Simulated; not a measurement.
# O4Yb2H2, r2SCAN: a self-consistent calculation at fixed positions

Program: an electronic-structure code (development build), plane waves with its own PAW datasets. The cell is strained, with displaced atoms. It was generated, and needn't be a real material.

## Input

Lengths are in Å, energies in eV and positions fractional. Keys for the starting density, mixing and convergence are left out.

```yaml
crystal:
  lattice:
    - [5.771867, 0.177143, 0.005075]
    - [0.108036, 3.540735, 0.099027]
    - [-1.384222, 0.068886, 4.027998]
  atoms:
    - { symbol: O, position: [0.577232, 0.737777, 0.756129] }
    - { symbol: O, position: [0.428509, 0.278078, 0.241162] }
    - { symbol: Yb, position: [0.196435, 0.745442, 0.331274] }
    - { symbol: Yb, position: [0.808941, 0.266601, 0.665835] }
    - { symbol: O, position: [0.053861, 0.745151, 0.762744] }
    - { symbol: O, position: [0.952563, 0.237988, 0.229638] }
    - { symbol: H, position: [0.582545, 0.729955, 0.006722] }
    - { symbol: H, position: [0.437238, 0.232182, 0.012227] }
kpoints:
  mp_grid: { grid: [4, 5, 5], shift: [0.0, 0.5, 0.5] }
magnetization:
  spin_polarized: false
scf:
  occupations: { method: fermi_dirac }
  lower_state_search: standard
hamiltonian:
  pseudopotentials: { kind: paw }
  xc: r2scan
basis:
  ecutwfc: 500
```

## Result

- Free energy: -29926.6671 eV per cell, -3740.8334 eV per atom (its zero depends on the PAW datasets)
- Energy extrapolated to zero smearing: -29926.4515 eV per cell
- Valence electrons: 74
- k-points at the start of the run: 51
- Spin: not polarised

Electrons near each atom are the smooth valence density's integral over a sphere (radii in Å: O 0.95, Yb 1.40, H 0.66). The spheres may overlap, only waves up to 11 Å⁻¹ are summed, and the values aren't ionic charges.

| Atom | Electrons |
|---|---|
| O 1 | 5.84 |
| O 2 | 5.88 |
| Yb 3 | 22.23 |
| Yb 4 | 22.20 |
| O 5 | 5.75 |
| O 6 | 5.76 |
| H 7 | 0.85 |
| H 8 | 0.95 |

Long-wave Fourier components of the smooth valence density, as the integral over the cell of the density times exp(-iG·r), in electrons:

| h k l | d, Å | Re | Im |
|---|---|---|---|
| 1 0 0 | 5.448 | 13.8 | -0.20 |
| 0 0 1 | 4.024 | -15.8 | -0.21 |
| 1 0 -1 | 3.902 | 24.8 | -0.64 |
| 0 1 0 | 3.532 | -3.41 | 0.15 |
| 1 1 0 | 3.072 | 29.9 | -1.35 |
| 1 -1 0 | 2.866 | -27.8 | -0.37 |
| 1 0 1 | 2.826 | -32.8 | 0.40 |
| 0 1 1 | 2.731 | 10.6 | -1.10 |
| 2 0 0 | 2.724 | -10.9 | 0.28 |
| 2 0 -1 | 2.702 | 18.4 | -0.69 |
| 1 1 -1 | 2.619 | -24.5 | 2.18 |
| 1 -1 -1 | 2.618 | 21.1 | 1.17 |
| 0 1 -1 | 2.584 | -8.41 | 0.94 |
| 1 1 1 | 2.296 | -2.86 | -0.65 |

This state isn't known to be the ground state.
